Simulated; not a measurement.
# F6NaTl2H, r2SCAN: a self-consistent calculation at fixed positions

Program: an electronic-structure code (development build), plane waves with its own PAW datasets. The cell is a known structure type with other elements put in, then strained and with its atoms displaced. It was generated, and needn't be a real material.

## Input

Lengths are in Å, energies in eV and positions fractional. Keys for the starting density, mixing and convergence are left out.

```yaml
crystal:
  lattice:
    - [-0.006524, 4.221573, 4.226502]
    - [4.213379, -0.023676, 4.243654]
    - [4.252755, 4.278102, -0.063052]
  atoms:
    - { symbol: F, position: [0.768607, 0.257084, 0.226995] }
    - { symbol: F, position: [0.258246, 0.756976, 0.235031] }
    - { symbol: F, position: [0.220098, 0.776138, 0.749438] }
    - { symbol: F, position: [0.745409, 0.240327, 0.786879] }
    - { symbol: F, position: [0.232527, 0.233952, 0.766335] }
    - { symbol: F, position: [0.795938, 0.739247, 0.238587] }
    - { symbol: Na, position: [0.49628, 0.477614, 0.538078] }
    - { symbol: Tl, position: [0.233059, 0.254757, 0.241862] }
    - { symbol: Tl, position: [0.755122, 0.779759, 0.698681] }
    - { symbol: H, position: [0.963769, 0.017638, 0.990409] }
kpoints:
  mp_grid: { grid: [4, 4, 4], shift: [0.5, 0.0, 0.5] }
magnetization:
  spin_polarized: false
scf:
  occupations: { method: gaussian, width: 0.0485 }
  lower_state_search: "off"
hamiltonian:
  pseudopotentials: { kind: paw }
  xc: r2scan
basis:
  ecutwfc: 500
```

## Result

- Free energy: -29276.7329 eV per cell, -2927.6733 eV per atom (its zero depends on the PAW datasets)
- Energy extrapolated to zero smearing: -29276.7282 eV per cell
- Valence electrons: 78
- k-points at the start of the run: 32
- Spin: not polarised

Electrons near each atom are the smooth valence density's integral over a sphere (radii in Å: F 0.96, Na 1.40, Tl 1.40, H 0.66). The spheres may overlap, only waves up to 11 Å⁻¹ are summed, and the values aren't ionic charges.

| Atom | Electrons |
|---|---|
| F 1 | 6.59 |
| F 2 | 6.58 |
| F 3 | 6.60 |
| F 4 | 6.61 |
| F 5 | 6.60 |
| F 6 | 6.59 |
| Na 7 | 8.59 |
| Tl 8 | 10.85 |
| Tl 9 | 10.86 |
| H 10 | 0.23 |

Long-wave Fourier components of the smooth valence density, as its integral over the cell times exp(-iG·r), in electrons:

| h k l | d, Å | Re | Im |
|---|---|---|---|
| 0 0 1 | 4.974 | -5.38 | 1.29 |
| 0 1 0 | 4.913 | -3.88 | -1.36 |
| 1 0 0 | 4.887 | -1.81 | -0.18 |
| 1 1 1 | 4.877 | -5.08 | 0.52 |
| 1 1 0 | 4.266 | 2.92 | 1.72 |
| 1 0 1 | 4.261 | 2.79 | -4.37 |
| 0 1 1 | 4.236 | 2.64 | -1.68 |
| 0 1 -1 | 3.043 | 8.78 | -5.45 |
| 1 0 -1 | 3.022 | 9.69 | 1.60 |
| 1 1 2 | 3.016 | 9.21 | 2.34 |
| 1 -1 0 | 2.993 | 9.57 | -1.82 |
| 1 2 1 | 2.990 | 9.86 | 0.26 |
| 2 1 1 | 2.987 | 10.0 | 4.37 |
| 1 1 -1 | 2.593 | -1.18 | -3.38 |

This state isn't known to be the ground state.
